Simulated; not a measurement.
# Ti, r2SCAN: a self-consistent calculation at fixed positions

Program: an electronic-structure code (development build), plane waves with its own PAW datasets. The system is an isolated atom, molecule or cluster in a periodic box.

## Input

Lengths are in Å, energies in eV and positions fractional. Keys for the starting density, mixing and convergence are left out.

```yaml
crystal:
  lattice:
    - [9.136991, 0.0, 0.0]
    - [0.0, 11.797043, 0.0]
    - [0.0, 0.0, 10.233771]
  atoms:
    - { symbol: Ti, position: [0.804152, 0.262852, 0.565074] }
kpoints:
  mp_grid: { grid: [1, 1, 1], shift: [0.0, 0.0, 0.0] }
magnetization:
  spin_polarized: false
scf:
  occupations: { method: fermi_dirac }
  lower_state_search: "off"
hamiltonian:
  pseudopotentials: { kind: paw }
  xc: r2scan
basis:
  ecutwfc: 500
```

## Result

- Free energy: -2497.6025 eV per cell, -2497.6025 eV per atom (its zero depends on the PAW datasets)
- Energy extrapolated to zero smearing: -2497.3442 eV per cell
- Valence electrons: 12
- k-points at the start of the run: 1
- Spin: not polarised

Electrons near each atom are the smooth valence density's integral over a sphere (radii in Å: Ti 1.40). The spheres may overlap, only waves up to 11 Å⁻¹ are summed, and the values aren't ionic charges.

| Atom | Electrons |
|---|---|
| Ti 1 | 10.25 |

Long-wave Fourier components of the smooth valence density, as its integral over the cell times exp(-iG·r), in electrons:

| h k l | d, Å | Re | Im |
|---|---|---|---|
| 0 1 0 | 11.797 | -0.92 | -11.4 |
| 0 0 1 | 10.234 | -10.3 | 4.47 |
| 1 0 0 | 9.137 | 3.69 | 10.4 |
| 0 1 1 | 7.730 | 5.06 | 9.49 |
| 0 1 -1 | 7.730 | -3.47 | 10.2 |
| 1 1 0 | 7.224 | 9.67 | -4.33 |
| 1 -1 0 | 7.224 | -10.2 | 2.72 |
| 1 0 1 | 6.816 | -7.12 | -7.65 |
| 1 0 -1 | 6.816 | 0.72 | -10.4 |
| 1 1 1 | 5.902 | -6.78 | 7.41 |
| 1 1 -1 | 5.902 | -10.0 | 0.12 |
| 1 -1 1 | 5.902 | 7.89 | -6.23 |
| 1 -1 -1 | 5.902 | 9.93 | 1.49 |
| 0 2 0 | 5.899 | -9.92 | 1.62 |

A later search on this cell and these settings reached a state 203 meV per atom lower, so the state above isn't the ground state.
